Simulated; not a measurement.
# Sr2H2Ge2Ga2, r2SCANh: a self-consistent calculation at fixed positions

Program: an electronic-structure code (development build), plane waves with its own PAW datasets. The cell is strained, with displaced atoms. It was generated, and needn't be a real material.

## Input

Lengths are in Å, energies in eV and positions fractional. Keys for the starting density, mixing and convergence are left out.

```yaml
crystal:
  lattice:
    - [4.453519, 0.028183, -5.053639]
    - [-2.123127, 3.49636, 0.067316]
    - [4.346676, 0.149461, 4.962858]
  atoms:
    - { symbol: Sr, position: [0.01148, 0.019815, 0.019605] }
    - { symbol: Sr, position: [0.472085, 0.983144, 0.506891] }
    - { symbol: H, position: [0.421515, 0.385079, 0.321985] }
    - { symbol: H, position: [0.912356, 0.387401, 0.787597] }
    - { symbol: Ge, position: [0.40344, 0.634326, 0.889913] }
    - { symbol: Ge, position: [0.938598, 0.655114, 0.376777] }
    - { symbol: Ga, position: [0.045508, 0.288053, 0.639019] }
    - { symbol: Ga, position: [0.502889, 0.284387, 0.089943] }
kpoints:
  mp_grid: { grid: [2, 3, 2], shift: [0, 0, 0] }
magnetization:
  spin_polarized: false
scf:
  occupations: { method: cold, width: 0.1993 }
hamiltonian:
  pseudopotentials: { kind: paw }
  xc: r2scanh
basis:
  ecutwfc: 500
```

## Result

The hybrid ran on the mesh above. Its free energy and density were then corrected to a 3×5×3 mesh, by adding the change that an r2SCAN run showed between the two meshes.

- Free energy: -23329.9755 eV per cell, -2916.2469 eV per atom (its zero depends on the PAW datasets)
- Valence electrons: 76
- k-points at the start of the run: 8
- Spin: not polarised

Electrons near each atom are the smooth valence density's integral over a sphere (radii in Å: Sr 1.40, H 0.66, Ge 1.40, Ga 1.40). The spheres may overlap, only waves up to 11 Å⁻¹ are summed, and the values aren't ionic charges.

| Atom | Electrons |
|---|---|
| Sr 1 | 8.06 |
| Sr 2 | 8.03 |
| H 3 | 0.71 |
| H 4 | 0.77 |
| Ge 5 | 13.21 |
| Ge 6 | 12.97 |
| Ga 7 | 12.45 |
| Ga 8 | 12.24 |

Long-wave Fourier components of the smooth valence density, as the integral over the cell of the density times exp(-iG·r), in electrons:

| h k l | d, Å | Re | Im |
|---|---|---|---|
| 1 0 0 | 6.076 | 1.01 | -7.46 |
| 0 0 1 | 6.045 | 2.78 | 1.31 |
| 1 0 -1 | 5.006 | -26.6 | -5.58 |
| 1 -1 0 | 3.826 | 1.51 | 0.22 |
| 1 0 1 | 3.807 | -8.75 | -4.57 |
| 0 1 -1 | 3.741 | -4.69 | -1.86 |
| 1 -1 1 | 3.665 | -12.8 | 1.25 |
| 0 1 0 | 3.538 | -7.92 | -3.56 |
| 2 0 -1 | 3.063 | -1.78 | 4.80 |
| 1 0 -2 | 3.051 | -6.36 | -1.51 |
| 2 0 0 | 3.038 | 37.1 | 12.9 |
| 0 0 2 | 3.023 | 12.3 | 1.52 |
| 2 -1 0 | 3.002 | 15.2 | -0.10 |
| 1 -1 -1 | 2.924 | 36.4 | 1.96 |

This state isn't known to be the ground state.
